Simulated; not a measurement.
# Re2N6Ag8, PBE: a self-consistent calculation at fixed positions

Program: an electronic-structure code (development build), plane waves with its own PAW datasets. The cell is a known structure type with other elements put in, at an estimated volume. It was generated, and needn't be a real material.

## Input

Lengths are in Å, energies in eV and positions fractional. Keys for the starting density, mixing and convergence are left out.

```yaml
crystal:
  lattice:
    - [1.58589, 2.74684, 0.0]
    - [-1.58589, 2.74684, 0.0]
    - [0.0, 0.0, 24.810082]
  atoms:
    - { symbol: Re, position: [0.3333, 0.3334, 0.25] }
    - { symbol: Re, position: [0.6666, 0.6667, 0.75] }
    - { symbol: "N", position: [0.0, 0.0, 0.0] }
    - { symbol: "N", position: [0.0, 0.0, 0.5] }
    - { symbol: Ag, position: [0.0, 0.0, 0.1547] }
    - { symbol: Ag, position: [0.0, 0.0, 0.6547] }
    - { symbol: Ag, position: [0.0, 0.0, 0.3453] }
    - { symbol: Ag, position: [0.0, 0.0, 0.8453] }
    - { symbol: Ag, position: [0.3333, 0.3334, 0.0542] }
    - { symbol: Ag, position: [0.6666, 0.6667, 0.5542] }
    - { symbol: Ag, position: [0.3333, 0.3334, 0.4458] }
    - { symbol: Ag, position: [0.6667, 0.6667, 0.9458] }
    - { symbol: "N", position: [0.6667, 0.6666, 0.10496] }
    - { symbol: "N", position: [0.3334, 0.3333, 0.60496] }
    - { symbol: "N", position: [0.6667, 0.6666, 0.39504] }
    - { symbol: "N", position: [0.3333, 0.3333, 0.89504] }
kpoints:
  mp_grid: { grid: [7, 7, 1], shift: [0.0, 0.0, 0.5] }
magnetization:
  spin_polarized: false
scf:
  occupations: { method: fermi_dirac }
  lower_state_search: "off"
hamiltonian:
  pseudopotentials: { kind: paw }
  xc: pbe
basis:
  ecutwfc: 420
```

## Result

- Free energy: -84738.9607 eV per cell, -5296.1850 eV per atom (its zero depends on the PAW datasets)
- Energy extrapolated to zero smearing: -84738.7737 eV per cell
- Valence electrons: 212
- k-points at the start of the run: 25
- Spin: not polarised

Electrons near each atom are the smooth valence density's integral over a sphere (radii in Å: Re 1.40, N 1.02, Ag 1.40). The spheres may overlap, only waves up to 11 Å⁻¹ are summed, and the values aren't ionic charges.

| Atom | Electrons |
|---|---|
| Re 1 | 13.06 |
| Re 2 | 13.06 |
| N 3 | 4.63 |
| N 4 | 4.63 |
| Ag 5 | 18.19 |
| Ag 6 | 18.19 |
| Ag 7 | 18.19 |
| Ag 8 | 18.19 |
| Ag 9 | 18.27 |
| Ag 10 | 18.27 |
| Ag 11 | 18.27 |
| Ag 12 | 18.27 |
| N 13 | 4.71 |
| N 14 | 4.71 |
| N 15 | 4.71 |
| N 16 | 4.71 |

Long-wave Fourier components of the smooth valence density, as its integral over the cell times exp(-iG·r), in electrons:

| h k l | d, Å | Re | Im |
|---|---|---|---|
| 0 0 2 | 12.405 | 16.3 | 0.00 |
| 0 0 4 | 6.202 | -17.1 | 0.00 |
| 0 0 6 | 4.135 | 2.58 | 0.00 |
| 0 0 8 | 3.101 | -12.1 | 0.00 |
| 0 1 0 | 2.747 | 16.2 | 0.01 |
| 1 0 0 | 2.747 | 16.2 | -0.01 |
| 1 1 0 | 2.747 | 16.2 | 0.00 |
| 0 1 1 | 2.730 | -19.5 | 0.01 |
| 0 1 -1 | 2.730 | 19.5 | -0.01 |
| 1 0 1 | 2.730 | -19.5 | 0.00 |
| 1 0 -1 | 2.730 | 19.5 | 0.01 |
| 1 1 1 | 2.730 | 19.5 | 0.00 |
| 1 1 -1 | 2.730 | -19.5 | 0.01 |
| 0 1 2 | 2.682 | -23.1 | 0.00 |

This state isn't known to be the ground state.
